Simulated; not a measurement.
# I2O2Cl2, PBE0: a self-consistent calculation at fixed positions

Program: an electronic-structure code (development build), plane waves with its own PAW datasets. The cell is a known structure type with other elements put in, then strained and with its atoms displaced. It was generated, and needn't be a real material.

## Input

Lengths are in Å, energies in eV and positions fractional. Keys for the starting density, mixing and convergence are left out.

```yaml
crystal:
  lattice:
    - [3.916587, -0.001911, -0.003838]
    - [-0.001705, 3.500595, -0.006219]
    - [-0.008198, -0.014896, 8.359726]
  atoms:
    - { symbol: I, position: [0.98686, 0.484455, 0.106311] }
    - { symbol: I, position: [0.494317, 0.012516, 0.889013] }
    - { symbol: O, position: [0.013039, 0.99345, 0.977642] }
    - { symbol: O, position: [0.499914, 0.492369, 0.016703] }
    - { symbol: Cl, position: [0.998313, 0.998969, 0.333486] }
    - { symbol: Cl, position: [0.502896, 0.509567, 0.667024] }
kpoints:
  mp_grid: { grid: [3, 3, 1], shift: [0, 0, 0] }
magnetization:
  spin_polarized: false
scf:
  occupations: { method: fermi_dirac, width: 0.1061 }
hamiltonian:
  pseudopotentials: { kind: paw }
  xc: pbe0
basis:
  ecutwfc: 420
```

## Result

The hybrid ran on the mesh above. Its free energy and density were then corrected to a 5×5×2 mesh, by adding the change that a PBE run showed between the two meshes.

- Free energy: -18314.1562 eV per cell, -3052.3594 eV per atom (its zero depends on the PAW datasets)
- Valence electrons: 60
- k-points at the start of the run: 5
- Spin: not polarised

Electrons near each atom are the smooth valence density's integral over a sphere (radii in Å: I 1.40, O 0.95, Cl 1.28). The spheres may overlap, only waves up to 11 Å⁻¹ are summed, and the values aren't ionic charges.

| Atom | Electrons |
|---|---|
| I 1 | 15.45 |
| I 2 | 15.50 |
| O 3 | 5.89 |
| O 4 | 5.90 |
| Cl 5 | 6.25 |
| Cl 6 | 6.27 |

Long-wave Fourier components of the smooth valence density, as its integral over the cell times exp(-iG·r), in electrons:

| h k l | d, Å | Re | Im |
|---|---|---|---|
| 0 0 1 | 8.360 | 29.0 | 0.56 |
| 0 0 2 | 4.180 | 9.98 | 0.52 |
| 1 0 0 | 3.917 | -0.05 | 0.29 |
| 1 0 -1 | 3.549 | -0.77 | 20.4 |
| 1 0 1 | 3.544 | 1.03 | -20.4 |
| 0 1 0 | 3.501 | 0.02 | -1.72 |
| 0 1 -1 | 3.233 | 0.11 | -9.32 |
| 0 1 1 | 3.225 | -0.55 | 6.12 |
| 1 0 -2 | 2.861 | -0.76 | 10.8 |
| 1 0 2 | 2.855 | 1.71 | -11.2 |
| 0 0 3 | 2.787 | 5.59 | 0.01 |
| 0 1 -2 | 2.688 | -0.47 | -25.2 |
| 0 1 2 | 2.679 | -0.68 | 24.2 |
| 1 -1 0 | 2.611 | -4.10 | -1.41 |

This state isn't known to be the ground state.
